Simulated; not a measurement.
# Pb2Ca2As4K4, a composed functional: a self-consistent calculation at fixed positions

Program: an electronic-structure code (development build), plane waves with its own PAW datasets. The cell is a known structure type with other elements put in, then strained and with its atoms displaced. It was generated, and needn't be a real material.

## Input

Lengths are in Å, energies in eV and positions fractional. Keys for the starting density, mixing and convergence are left out.

```yaml
crystal:
  lattice:
    - [0.187347, 0.03704, 6.881912]
    - [6.879124, -0.054927, 0.191892]
    - [3.285486, 7.436428, -3.303288]
  atoms:
    - { symbol: Pb, position: [0.734591, 0.471496, 0.996169] }
    - { symbol: Pb, position: [0.264067, 0.488771, 0.001064] }
    - { symbol: Ca, position: [0.248799, 0.98204, 0.9953] }
    - { symbol: Ca, position: [0.738152, 0.97567, 0.025241] }
    - { symbol: As, position: [0.580424, 0.627494, 0.174359] }
    - { symbol: As, position: [0.41984, 0.407646, 0.804486] }
    - { symbol: As, position: [0.927081, 0.774346, 0.82147] }
    - { symbol: As, position: [0.122567, 0.196301, 0.186406] }
    - { symbol: K, position: [0.810387, 0.45414, 0.620966] }
    - { symbol: K, position: [0.174954, 0.573118, 0.340965] }
    - { symbol: K, position: [0.692363, 0.051486, 0.364993] }
    - { symbol: K, position: [0.321621, 0.91388, 0.625809] }
kpoints:
  mp_grid: { grid: [3, 3, 3], shift: [0.5, 0.5, 0.5] }
magnetization:
  spin_polarized: false
scf:
  occupations: { method: fermi_dirac }
  lower_state_search: "off"
hamiltonian:
  pseudopotentials: { kind: paw }
  xc: { exchange: { rpw86: 0.57, pbe: 0.43 }, correlation: vwn5 }
basis:
  ecutwfc: 420
```

## Result

- Free energy: -53725.7000 eV per cell, -4477.1417 eV per atom (its zero depends on the PAW datasets)
- Energy extrapolated to zero smearing: -53725.6396 eV per cell
- Valence electrons: 144
- k-points at the start of the run: 14
- Spin: not polarised

Electrons near each atom are the smooth valence density's integral over a sphere (radii in Å: Pb 1.40, Ca 1.40, As 1.40, K 1.40). The spheres may overlap, only waves up to 11 Å⁻¹ are summed, and the values aren't ionic charges.

| Atom | Electrons |
|---|---|
| Pb 1 | 12.37 |
| Pb 2 | 12.43 |
| Ca 3 | 8.58 |
| Ca 4 | 8.55 |
| As 5 | 14.32 |
| As 6 | 14.39 |
| As 7 | 14.23 |
| As 8 | 14.21 |
| K 9 | 7.86 |
| K 10 | 7.87 |
| K 11 | 7.86 |
| K 12 | 7.87 |

Long-wave Fourier components of the smooth valence density, as its integral over the cell times exp(-iG·r), in electrons:

| h k l | d, Å | Re | Im |
|---|---|---|---|
| 0 0 1 | 7.481 | 44.2 | -2.03 |
| 0 1 0 | 6.283 | -21.4 | 4.97 |
| 1 0 0 | 6.274 | -4.30 | -2.95 |
| 1 0 -1 | 6.219 | -1.57 | -1.87 |
| 0 1 1 | 6.205 | -21.0 | -5.23 |
| 1 1 0 | 4.999 | 2.08 | -0.20 |
| 1 -1 -1 | 4.731 | -3.42 | 1.77 |
| 1 1 -1 | 4.163 | 22.9 | -4.06 |
| 1 1 1 | 4.150 | -18.7 | 5.04 |
| 0 1 -1 | 4.068 | -3.20 | 5.91 |
| 1 0 1 | 4.059 | -3.58 | -1.20 |
| 1 -1 0 | 4.034 | 23.7 | -1.79 |
| 1 0 -2 | 4.015 | -1.08 | 0.10 |
| 0 1 2 | 4.005 | -0.59 | -2.62 |

This state isn't known to be the ground state.
